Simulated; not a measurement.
# As6Ti2, a composed functional: a self-consistent calculation at fixed positions

Program: an electronic-structure code (development build), plane waves with its own PAW datasets. The cell is a known structure type with other elements put in, at an estimated volume. It was generated, and needn't be a real material.

## Input

Lengths are in Å, energies in eV and positions fractional. Keys for the starting density, mixing and convergence are left out.

```yaml
crystal:
  lattice:
    - [6.511463, 0.0, 0.0]
    - [-3.255732, 5.639094, 0.0]
    - [-3.255732, 1.879694, 5.449231]
  atoms:
    - { symbol: As, position: [0.8103, 0.75, 0.75] }
    - { symbol: As, position: [0.25, 0.3103, 0.75] }
    - { symbol: As, position: [0.6897, 0.1897, 0.75] }
    - { symbol: As, position: [0.1897, 0.25, 0.25] }
    - { symbol: As, position: [0.75, 0.6897, 0.25] }
    - { symbol: As, position: [0.3103, 0.8103, 0.25] }
    - { symbol: Ti, position: [0.0, 0.0, 0.0] }
    - { symbol: Ti, position: [0.5, 0.5, 0.5] }
kpoints:
  mp_grid: { grid: [4, 4, 4], shift: [0.0, 0.0, 0.0] }
magnetization:
  spin_polarized: false
scf:
  occupations: { method: fermi_dirac }
  lower_state_search: "off"
hamiltonian:
  pseudopotentials: { kind: paw }
  xc: { exchange: rpbe, correlation: lyp }
basis:
  ecutwfc: 420
```

## Result

- Free energy: -34179.1472 eV per cell, -4272.3934 eV per atom (its zero depends on the PAW datasets)
- Energy extrapolated to zero smearing: -34179.0289 eV per cell
- Valence electrons: 114
- k-points at the start of the run: 13
- Spin: not polarised

Electrons near each atom are the smooth valence density's integral over a sphere (radii in Å: As 1.40, Ti 1.40). The spheres may overlap, only waves up to 11 Å⁻¹ are summed, and the values aren't ionic charges.

| Atom | Electrons |
|---|---|
| As 1 | 14.02 |
| As 2 | 14.02 |
| As 3 | 14.02 |
| As 4 | 14.02 |
| As 5 | 14.02 |
| As 6 | 14.02 |
| Ti 7 | 11.77 |
| Ti 8 | 11.77 |

Long-wave Fourier components of the smooth valence density, as its integral over the cell times exp(-iG·r), in electrons:

| h k l | d, Å | Re | Im |
|---|---|---|---|
| 1 0 -1 | 4.642 | 40.5 | 0.00 |
| 0 1 1 | 4.642 | 40.5 | 0.00 |
| 1 -1 0 | 4.642 | 40.5 | 0.00 |
| 0 1 -1 | 3.309 | -2.32 | 0.00 |
| 1 0 1 | 3.309 | -2.32 | 0.00 |
| 1 -1 -2 | 3.309 | -2.32 | 0.00 |
| 1 1 0 | 3.256 | -8.10 | 0.00 |
| 1 -2 -1 | 3.256 | -8.10 | 0.00 |
| 2 -1 -1 | 3.256 | -8.10 | 0.00 |
| 1 1 1 | 2.795 | -27.2 | 0.00 |
| 1 1 -1 | 2.795 | 27.2 | 0.00 |
| 1 -2 0 | 2.795 | -27.2 | 0.00 |
| 1 -2 -2 | 2.795 | 27.2 | 0.00 |
| 2 -1 0 | 2.795 | 27.2 | 0.00 |

This state isn't known to be the ground state.
